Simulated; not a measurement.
# Br6W, BLYP: a self-consistent calculation at fixed positions

Program: an electronic-structure code (development build), plane waves with its own PAW datasets. The cell is a crystal's, with a point defect. It was generated, and needn't be a real material.

## Input

Lengths are in Å, energies in eV and positions fractional. Keys for the starting density, mixing and convergence are left out.

```yaml
crystal:
  lattice:
    - [3.2345, 5.713781, -0.053748]
    - [-3.248765, 5.722016, -0.042995]
    - [-3.25383, 1.85907, 5.864239]
  atoms:
    - { symbol: Br, position: [0.996776, 0.009392, 0.992905] }
    - { symbol: Br, position: [0.370897, 0.824774, 0.257544] }
    - { symbol: Br, position: [0.777618, 0.1486, 0.241169] }
    - { symbol: Br, position: [0.088826, 0.531962, 0.256353] }
    - { symbol: Br, position: [0.655725, 0.13502, 0.738641] }
    - { symbol: Br, position: [0.186537, 0.910986, 0.748405] }
    - { symbol: W, position: [0.950979, 0.44593, 0.740159] }
kpoints:
  mp_grid: { grid: [4, 4, 3], shift: [0.5, 0.0, 0.0] }
magnetization:
  spin_polarized: false
scf:
  occupations: { method: fermi_dirac, width: 0.0359 }
  lower_state_search: "off"
hamiltonian:
  pseudopotentials: { kind: paw }
  xc: blyp
basis:
  ecutwfc: 420
```

## Result

- Free energy: -27166.9408 eV per cell, -3880.9915 eV per atom (its zero depends on the PAW datasets)
- Energy extrapolated to zero smearing: -27166.9087 eV per cell
- Valence electrons: 56
- k-points at the start of the run: 24
- Spin: not polarised

Electrons near each atom are the smooth valence density's integral over a sphere (radii in Å: Br 1.40, W 1.40). The spheres may overlap, only waves up to 11 Å⁻¹ are summed, and the values aren't ionic charges.

| Atom | Electrons |
|---|---|
| Br 1 | 6.65 |
| Br 2 | 6.06 |
| Br 3 | 6.03 |
| Br 4 | 6.05 |
| Br 5 | 6.09 |
| Br 6 | 6.15 |
| W 7 | 11.91 |

Long-wave Fourier components of the smooth valence density, as its integral over the cell times exp(-iG·r), in electrons:

| h k l | d, Å | Re | Im |
|---|---|---|---|
| 0 0 1 | 5.874 | 4.02 | 5.81 |
| 1 1 0 | 5.466 | 4.62 | -3.78 |
| 0 1 1 | 5.368 | 12.1 | -2.76 |
| 1 0 0 | 5.348 | 16.2 | 1.52 |
| 1 0 -1 | 4.771 | 8.22 | -7.31 |
| 0 1 0 | 4.766 | 2.55 | -3.60 |
| 1 1 1 | 4.759 | 10.5 | -5.11 |
| 1 1 -1 | 3.519 | -0.60 | 4.39 |
| 0 1 2 | 3.464 | 4.23 | 2.93 |
| 1 0 1 | 3.451 | -0.37 | 6.44 |
| 1 2 1 | 3.289 | -10.1 | 1.64 |
| 2 1 0 | 3.282 | -10.0 | -3.12 |
| 1 -1 -1 | 3.242 | -2.92 | 3.31 |
| 1 0 -2 | 3.003 | -6.10 | -0.80 |

This state isn't known to be the ground state.
